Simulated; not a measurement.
# TiHO2, r2SCAN: a self-consistent calculation at fixed positions

Program: an electronic-structure code (development build), plane waves with its own PAW datasets. The system is an isolated atom, molecule or cluster in a periodic box.

## Input

Lengths are in Å, energies in eV and positions fractional. Keys for the starting density, mixing and convergence are left out.

```yaml
crystal:
  lattice:
    - [9.091615, 0.0, 0.0]
    - [0.0, 9.809796, 0.0]
    - [0.0, 0.0, 9.182079]
  atoms:
    - { symbol: Ti, position: [0.442974531, 0.486249726, 0.516506759], spin: 1 }
    - { symbol: H, position: [0.500990584, 0.359411456, 0.411430736] }
    - { symbol: O, position: [0.387802738, 0.640588544, 0.383982028] }
    - { symbol: O, position: [0.612197262, 0.554181791, 0.616017972] }
kpoints:
  mp_grid: { grid: [1, 1, 1], shift: [0.0, 0.0, 0.0] }
magnetization:
  spin_polarized: true
scf:
  occupations: { method: gaussian, width: 0.1308 }
hamiltonian:
  pseudopotentials: { kind: paw }
  xc: r2scan
basis:
  ecutwfc: 500
```

## Result

- Free energy: -3652.6212 eV per cell, -913.1553 eV per atom (its zero depends on the PAW datasets)
- Energy extrapolated to zero smearing: -3652.6212 eV per cell
- Valence electrons: 25
- k-points at the start of the run: 1
- Spin: collinear
- Total spin moment of the cell: about 1.0 μB

Electrons near each atom are the smooth valence density's integral over a sphere (radii in Å: Ti 1.40, H 0.66, O 0.95). The spheres may overlap, only waves up to 11 Å⁻¹ are summed, and the values aren't ionic charges. The spin moments are the program's own, from other spheres that don't overlap.

| Atom | Electrons | Spin moment, μB |
|---|---|---|
| Ti 1 | 11.00 | -0.22 |
| H 2 | 0.69 | 0.01 |
| O 3 | 5.33 | 0.78 |
| O 4 | 5.41 | 0.43 |

Long-wave Fourier components of the smooth valence density, as its integral over the cell times exp(-iG·r), in electrons:

| h k l | d, Å | Re | Im |
|---|---|---|---|
| 0 1 0 | 9.810 | -20.9 | 5.08 |
| 0 0 1 | 9.182 | -20.5 | 0.41 |
| 1 0 0 | 9.092 | -20.3 | -3.43 |
| 0 1 1 | 6.704 | 18.7 | -5.15 |
| 0 1 -1 | 6.704 | 16.1 | -1.51 |
| 1 1 0 | 6.668 | 18.6 | -1.25 |
| 1 -1 0 | 6.668 | 15.7 | 5.43 |
| 1 0 1 | 6.460 | 12.1 | 2.94 |
| 1 0 -1 | 6.460 | 21.7 | 3.66 |
| 1 1 1 | 5.396 | -12.7 | -1.47 |
| 1 1 -1 | 5.396 | -18.2 | 1.07 |
| 1 -1 1 | 5.396 | -9.08 | -0.29 |
| 1 -1 -1 | 5.396 | -18.0 | -8.54 |
| 0 2 0 | 4.905 | 12.1 | -6.43 |

This state isn't known to be the ground state.
